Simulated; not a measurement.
# Ti3Rb6F18, PBE: a self-consistent calculation at fixed positions

Program: an electronic-structure code (development build), plane waves with its own PAW datasets. The cell is a slab in vacuum. It was generated, and needn't be a real material.

## Input

Lengths are in Å, energies in eV and positions fractional. Keys for the starting density, mixing and convergence are left out.

```yaml
crystal:
  lattice:
    - [5.883232, 0.0, 0.0]
    - [-3.266916, -5.210905, 0.0]
    - [0.0, 0.0, 25.200468]
  atoms:
    - { symbol: Ti, position: [0.993082, 0.985466, 0.09941] }
    - { symbol: Ti, position: [0.967386, 0.941, 0.297051] }
    - { symbol: Ti, position: [0.91342, 0.889441, 0.496704] }
    - { symbol: Rb, position: [0.293287, 0.620062, 0.159374] }
    - { symbol: Rb, position: [0.276469, 0.591296, 0.358589] }
    - { symbol: Rb, position: [0.242656, 0.540828, 0.561031] }
    - { symbol: Rb, position: [0.657667, 0.326443, 0.040189] }
    - { symbol: Rb, position: [0.614567, 0.273767, 0.238094] }
    - { symbol: Rb, position: [0.585107, 0.234426, 0.436417] }
    - { symbol: F, position: [0.819858, 0.114384, 0.141373] }
    - { symbol: F, position: [0.805425, 0.089616, 0.340069] }
    - { symbol: F, position: [0.785463, 0.024432, 0.538908] }
    - { symbol: F, position: [0.268085, 0.113569, 0.139402] }
    - { symbol: F, position: [0.249732, 0.074676, 0.336328] }
    - { symbol: F, position: [0.20523, 0.022926, 0.536145] }
    - { symbol: F, position: [0.82523, 0.673764, 0.14287] }
    - { symbol: F, position: [0.792783, 0.639266, 0.340284] }
    - { symbol: F, position: [0.773721, 0.58565, 0.538058] }
    - { symbol: F, position: [0.118037, 0.837736, 0.058202] }
    - { symbol: F, position: [0.088047, 0.804209, 0.257407] }
    - { symbol: F, position: [0.076298, 0.773145, 0.456301] }
    - { symbol: F, position: [0.132776, 0.275078, 0.061523] }
    - { symbol: F, position: [0.091056, 0.208939, 0.259138] }
    - { symbol: F, position: [0.083551, 0.188119, 0.455617] }
    - { symbol: F, position: [0.699014, 0.833953, 0.058245] }
    - { symbol: F, position: [0.685543, 0.810314, 0.256986] }
    - { symbol: F, position: [0.652026, 0.750203, 0.453963] }
kpoints:
  mp_grid: { grid: [4, 4, 1], shift: [0.5, 0.0, 0.0] }
magnetization:
  spin_polarized: false
scf:
  occupations: { method: fermi_dirac, width: 0.0767 }
  lower_state_search: "off"
hamiltonian:
  pseudopotentials: { kind: paw }
  xc: pbe
basis:
  ecutwfc: 420
```

## Result

- Free energy: -41687.5607 eV per cell, -1543.9837 eV per atom (its zero depends on the PAW datasets)
- Energy extrapolated to zero smearing: -41687.5607 eV per cell
- Valence electrons: 216
- k-points at the start of the run: 8
- Spin: not polarised

Electrons near each atom are the smooth valence density's integral over a sphere (radii in Å: Ti 1.40, Rb 1.40, F 0.96). The spheres may overlap, only waves up to 11 Å⁻¹ are summed, and the values aren't ionic charges.

| Atom | Electrons |
|---|---|
| Ti 1 | 13.45 |
| Ti 2 | 14.25 |
| Ti 3 | 13.88 |
| Rb 4 | 7.44 |
| Rb 5 | 7.45 |
| Rb 6 | 7.43 |
| Rb 7 | 7.43 |
| Rb 8 | 7.44 |
| Rb 9 | 7.45 |
| F 10 | 6.72 |
| F 11 | 6.72 |
| F 12 | 6.78 |
| F 13 | 6.80 |
| F 14 | 6.80 |
| F 15 | 6.78 |
| F 16 | 6.71 |
| F 17 | 6.72 |
| F 18 | 6.72 |
| F 19 | 6.76 |
| F 20 | 6.82 |
| F 21 | 6.77 |
| F 22 | 6.75 |
| F 23 | 6.82 |
| F 24 | 6.74 |
| F 25 | 6.75 |
| F 26 | 6.80 |
| F 27 | 6.81 |

Long-wave Fourier components of the smooth valence density, as its integral over the cell times exp(-iG·r), in electrons:

| h k l | d, Å | Re | Im |
|---|---|---|---|
| 0 0 1 | 25.201 | -33.6 | -108 |
| 0 0 2 | 12.600 | 28.8 | -20.7 |
| 0 0 3 | 8.400 | -23.7 | -18.6 |
| 0 0 4 | 6.300 | 16.3 | -46.5 |
| 1 -1 0 | 5.258 | 50.6 | -8.89 |
| 0 1 0 | 5.211 | 42.6 | 16.2 |
| 1 -1 1 | 5.147 | -14.2 | -24.9 |
| 1 -1 -1 | 5.147 | -3.56 | 26.6 |
| 0 1 1 | 5.103 | 1.40 | -38.1 |
| 0 1 -1 | 5.103 | -9.02 | 13.1 |
| 0 0 5 | 5.040 | -48.3 | -3.07 |
| 1 0 0 | 4.985 | 46.7 | 14.1 |
| 1 0 1 | 4.890 | -0.17 | -27.7 |
| 1 0 -1 | 4.890 | -13.1 | 19.3 |

This state isn't known to be the ground state.
